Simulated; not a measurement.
# Ti5Se8Tl, RPBE +U: a self-consistent calculation at fixed positions

Program: an electronic-structure code (development build), plane waves with its own PAW datasets. The cell matches entry 1536709 of the Crystallography Open Database, at 1.022 times its volume per atom.

## Input

Lengths are in Å, energies in eV and positions fractional. Keys for the starting density, mixing and convergence are left out.

```yaml
crystal:
  lattice:
    - [0.0, 3.608873, 0.0]
    - [9.453224, -1.804436, 0.0]
    - [2.238903, 0.0, -8.893755]
  atoms:
    - { symbol: Ti, position: [0.154, 0.308, 0.5061] }
    - { symbol: Ti, position: [0.846, 0.692, 0.4939] }
    - { symbol: Ti, position: [0.7919, 0.5838, 0.849] }
    - { symbol: Ti, position: [0.2081, 0.4162, 0.151] }
    - { symbol: Se, position: [0.6606, 0.3212, 0.9993] }
    - { symbol: Se, position: [0.3394, 0.6788, 0.0007] }
    - { symbol: Se, position: [0.9268, 0.8536, 0.6767] }
    - { symbol: Se, position: [0.0732, 0.1464, 0.3233] }
    - { symbol: Ti, position: [0.5, 0.0, 0.5] }
    - { symbol: Se, position: [0.2584, 0.5168, 0.6618] }
    - { symbol: Se, position: [0.7416, 0.4832, 0.3382] }
    - { symbol: Se, position: [0.586, 0.172, 0.6838] }
    - { symbol: Se, position: [0.414, 0.828, 0.3162] }
    - { symbol: Tl, position: [0.0, 0.0, 0.0] }
kpoints:
  mp_grid: { grid: [5, 2, 2], shift: [0.5, 0.5, 0.0] }
magnetization:
  spin_polarized: false
scf:
  occupations: { method: gaussian, width: 0.106 }
  lower_state_search: "off"
hamiltonian:
  pseudopotentials: { kind: paw }
  xc: rpbe
  hubbard:
    projectors: all-electron-ortho-atomic
    sites: [{ species: Ti, l: d, u_eff: 6.35 }]
basis:
  ecutwfc: 420
```

## Result

- Free energy: -67766.7847 eV per cell, -4840.4846 eV per atom (its zero depends on the PAW datasets)
- Energy extrapolated to zero smearing: -67766.7678 eV per cell
- Valence electrons: 201
- k-points at the start of the run: 10
- Spin: not polarised

Electrons near each atom are the smooth valence density's integral over a sphere (radii in Å: Ti 1.40, Se 1.40, Tl 1.40). The spheres may overlap, only waves up to 11 Å⁻¹ are summed, and the values aren't ionic charges.

| Atom | Electrons |
|---|---|
| Ti 1 | 10.87 |
| Ti 2 | 10.87 |
| Ti 3 | 10.81 |
| Ti 4 | 10.81 |
| Se 5 | 15.18 |
| Se 6 | 15.18 |
| Se 7 | 15.22 |
| Se 8 | 15.22 |
| Ti 9 | 10.79 |
| Se 10 | 15.26 |
| Se 11 | 15.26 |
| Se 12 | 15.17 |
| Se 13 | 15.17 |
| Tl 14 | 11.09 |

Eigenvalues of the Hubbard occupation matrices (for one spin):

- Ti 1 3d: 0.06 0.06 0.20 0.25 0.74
- Ti 2 3d: 0.06 0.06 0.20 0.25 0.74
- Ti 3 3d: 0.06 0.08 0.22 0.28 0.65
- Ti 4 3d: 0.06 0.08 0.22 0.28 0.65
- Ti 9 3d: 0.07 0.10 0.13 0.45 0.48

Long-wave Fourier components of the smooth valence density, as its integral over the cell times exp(-iG·r), in electrons:

| h k l | d, Å | Re | Im |
|---|---|---|---|
| 0 1 0 | 9.167 | -14.9 | 0.00 |
| 0 0 1 | 8.894 | -19.9 | 0.00 |
| 0 1 1 | 7.342 | -21.1 | 0.00 |
| 0 1 -1 | 5.723 | -5.83 | 0.00 |
| 0 2 0 | 4.584 | 1.43 | 0.00 |
| 0 2 1 | 4.552 | 12.7 | 0.00 |
| 0 1 2 | 4.450 | -8.70 | 0.00 |
| 0 0 2 | 4.447 | 11.7 | 0.00 |
| 0 2 -1 | 3.721 | -15.4 | 0.00 |
| 0 2 2 | 3.671 | 1.88 | 0.00 |
| 0 1 -2 | 3.665 | 5.66 | 0.00 |
| 1 0 0 | 3.541 | 0.47 | 0.00 |
| 1 -1 0 | 3.541 | 0.47 | 0.00 |
| 1 0 1 | 3.344 | -16.5 | 0.00 |

A later search on this cell and these settings reached a lower state, so the state above isn't the ground state.
